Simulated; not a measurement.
# W4O12, r2SCAN: a self-consistent calculation at fixed positions

Program: an electronic-structure code (development build), plane waves with its own PAW datasets. The cell is a slab in vacuum. It was generated, and needn't be a real material.

## Input

Lengths are in Å, energies in eV and positions fractional. Keys for the starting density, mixing and convergence are left out.

```yaml
crystal:
  lattice:
    - [7.310974, 0.0, 0.0]
    - [0.206181, -7.615203, 0.0]
    - [0.0, 0.0, 15.288232]
  atoms:
    - { symbol: W, position: [0.918046, 0.724709, 0.165364] }
    - { symbol: W, position: [0.406876, 0.79849, 0.159643] }
    - { symbol: W, position: [0.394542, 0.29822, 0.17171] }
    - { symbol: W, position: [0.903284, 0.220055, 0.171071] }
    - { symbol: O, position: [0.652634, 0.802956, 0.149643] }
    - { symbol: O, position: [0.93816, 0.702667, 0.049743] }
    - { symbol: O, position: [0.659106, 0.212757, 0.187777] }
    - { symbol: O, position: [0.853258, 0.297518, 0.051402] }
    - { symbol: O, position: [0.354805, 0.807505, 0.04738] }
    - { symbol: O, position: [0.155267, 0.710422, 0.194492] }
    - { symbol: O, position: [0.446267, 0.204593, 0.053001] }
    - { symbol: O, position: [0.140341, 0.304646, 0.143512] }
    - { symbol: O, position: [0.951381, 0.991489, 0.153031] }
    - { symbol: O, position: [0.43311, 0.514144, 0.147645] }
    - { symbol: O, position: [0.362878, 0.017819, 0.18666] }
    - { symbol: O, position: [0.872118, 0.491424, 0.191338] }
kpoints:
  mp_grid: { grid: [3, 3, 1], shift: [0.5, 0.0, 0.0] }
magnetization:
  spin_polarized: false
scf:
  occupations: { method: fermi_dirac }
  lower_state_search: "off"
hamiltonian:
  pseudopotentials: { kind: paw }
  xc: r2scan
basis:
  ecutwfc: 500
```

## Result

- Free energy: -48406.5525 eV per cell, -3025.4095 eV per atom (its zero depends on the PAW datasets)
- Energy extrapolated to zero smearing: -48406.5520 eV per cell
- Valence electrons: 128
- k-points at the start of the run: 5
- Spin: not polarised

Electrons near each atom are the smooth valence density's integral over a sphere (radii in Å: W 1.40, O 0.95). The spheres may overlap, only waves up to 11 Å⁻¹ are summed, and the values aren't ionic charges.

| Atom | Electrons |
|---|---|
| W 1 | 13.46 |
| W 2 | 13.72 |
| W 3 | 13.15 |
| W 4 | 13.38 |
| O 5 | 5.84 |
| O 6 | 5.59 |
| O 7 | 5.82 |
| O 8 | 5.43 |
| O 9 | 5.62 |
| O 10 | 5.86 |
| O 11 | 5.40 |
| O 12 | 5.80 |
| O 13 | 5.83 |
| O 14 | 5.85 |
| O 15 | 5.85 |
| O 16 | 5.77 |

Long-wave Fourier components of the smooth valence density, as its integral over the cell times exp(-iG·r), in electrons:

| h k l | d, Å | Re | Im |
|---|---|---|---|
| 0 0 1 | 15.288 | 72.9 | -95.0 |
| 0 0 2 | 7.644 | -29.0 | -93.9 |
| 0 1 0 | 7.615 | 0.48 | -0.27 |
| 1 0 0 | 7.308 | 1.71 | -1.35 |
| 0 1 1 | 6.816 | -0.33 | 0.50 |
| 0 1 -1 | 6.816 | 1.41 | 0.93 |
| 1 0 1 | 6.594 | -0.77 | -2.63 |
| 1 0 -1 | 6.594 | 1.25 | 0.93 |
| 0 1 2 | 5.395 | 0.61 | 1.16 |
| 0 1 -2 | 5.395 | -0.06 | 2.46 |
| 1 1 0 | 5.346 | -0.73 | 0.64 |
| 1 0 2 | 5.282 | -3.07 | -0.47 |
| 1 0 -2 | 5.282 | -0.61 | 0.90 |
| 1 -1 0 | 5.203 | -11.4 | -6.03 |

This state isn't known to be the ground state.
